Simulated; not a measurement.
# Ag6Pb2Se4, a composed functional: a self-consistent calculation at fixed positions

Program: an electronic-structure code (development build), plane waves with its own PAW datasets. The cell is a known structure type with other elements put in, at an estimated volume. It was generated, and needn't be a real material.

## Input

Lengths are in Å, energies in eV and positions fractional. Keys for the starting density, mixing and convergence are left out.

```yaml
crystal:
  lattice:
    - [0.0, 4.351137, 0.0]
    - [8.242745, -2.175568, 0.0]
    - [3.749422, 0.0, -7.843212]
  atoms:
    - { symbol: Ag, position: [0.68846, 0.37692, 0.55987] }
    - { symbol: Ag, position: [0.31154, 0.62308, 0.44013] }
    - { symbol: Pb, position: [0.13545, 0.2709, 0.9526] }
    - { symbol: Pb, position: [0.86455, 0.7291, 0.0474] }
    - { symbol: Ag, position: [0.59465, 0.1893, 0.35129] }
    - { symbol: Ag, position: [0.40535, 0.8107, 0.64871] }
    - { symbol: Se, position: [0.51514, 0.03028, 0.78714] }
    - { symbol: Se, position: [0.48486, 0.96972, 0.21286] }
    - { symbol: Se, position: [0.20383, 0.40766, 0.29386] }
    - { symbol: Se, position: [0.79617, 0.59234, 0.70614] }
    - { symbol: Ag, position: [0.05605, 0.1121, 0.60162] }
    - { symbol: Ag, position: [0.94395, 0.8879, 0.39838] }
kpoints:
  mp_grid: { grid: [4, 3, 3], shift: [0.5, 0.0, 0.5] }
magnetization:
  spin_polarized: false
scf:
  occupations: { method: methfessel_paxton, width: 0.0594 }
  lower_state_search: "off"
hamiltonian:
  pseudopotentials: { kind: paw }
  xc: { exchange: { rpbe: 0.28, b88: 0.72 }, correlation: lda }
basis:
  ecutwfc: 420
```

## Result

- Free energy: -92101.7126 eV per cell, -7675.1427 eV per atom (its zero depends on the PAW datasets)
- Energy extrapolated to zero smearing: -92101.7121 eV per cell
- Valence electrons: 206
- k-points at the start of the run: 18
- Spin: not polarised

Electrons near each atom are the smooth valence density's integral over a sphere (radii in Å: Ag 1.40, Pb 1.40, Se 1.40). The spheres may overlap, only waves up to 11 Å⁻¹ are summed, and the values aren't ionic charges.

| Atom | Electrons |
|---|---|
| Ag 1 | 18.11 |
| Ag 2 | 18.11 |
| Pb 3 | 11.81 |
| Pb 4 | 11.81 |
| Ag 5 | 18.11 |
| Ag 6 | 18.11 |
| Se 7 | 15.10 |
| Se 8 | 15.10 |
| Se 9 | 15.03 |
| Se 10 | 15.03 |
| Ag 11 | 18.13 |
| Ag 12 | 18.13 |

Long-wave Fourier components of the smooth valence density, as its integral over the cell times exp(-iG·r), in electrons:

| h k l | d, Å | Re | Im |
|---|---|---|---|
| 0 0 1 | 7.843 | -60.1 | 0.00 |
| 0 1 0 | 7.437 | 15.9 | 0.00 |
| 0 1 1 | 7.152 | -2.19 | 0.00 |
| 0 1 -1 | 4.512 | 10.8 | 0.00 |
| 0 1 2 | 4.322 | -4.76 | 0.00 |
| 1 0 0 | 4.176 | -13.7 | 0.00 |
| 1 -1 0 | 4.176 | -13.7 | 0.00 |
| 0 2 1 | 4.117 | 13.8 | 0.00 |
| 0 0 2 | 3.922 | -7.13 | 0.00 |
| 1 0 1 | 3.887 | -5.60 | 0.00 |
| 1 -1 -1 | 3.887 | -5.60 | 0.00 |
| 0 2 2 | 3.576 | -33.1 | 0.00 |
| 1 -1 1 | 3.514 | 17.6 | 0.00 |
| 1 0 -1 | 3.514 | 17.6 | 0.00 |

This state isn't known to be the ground state.
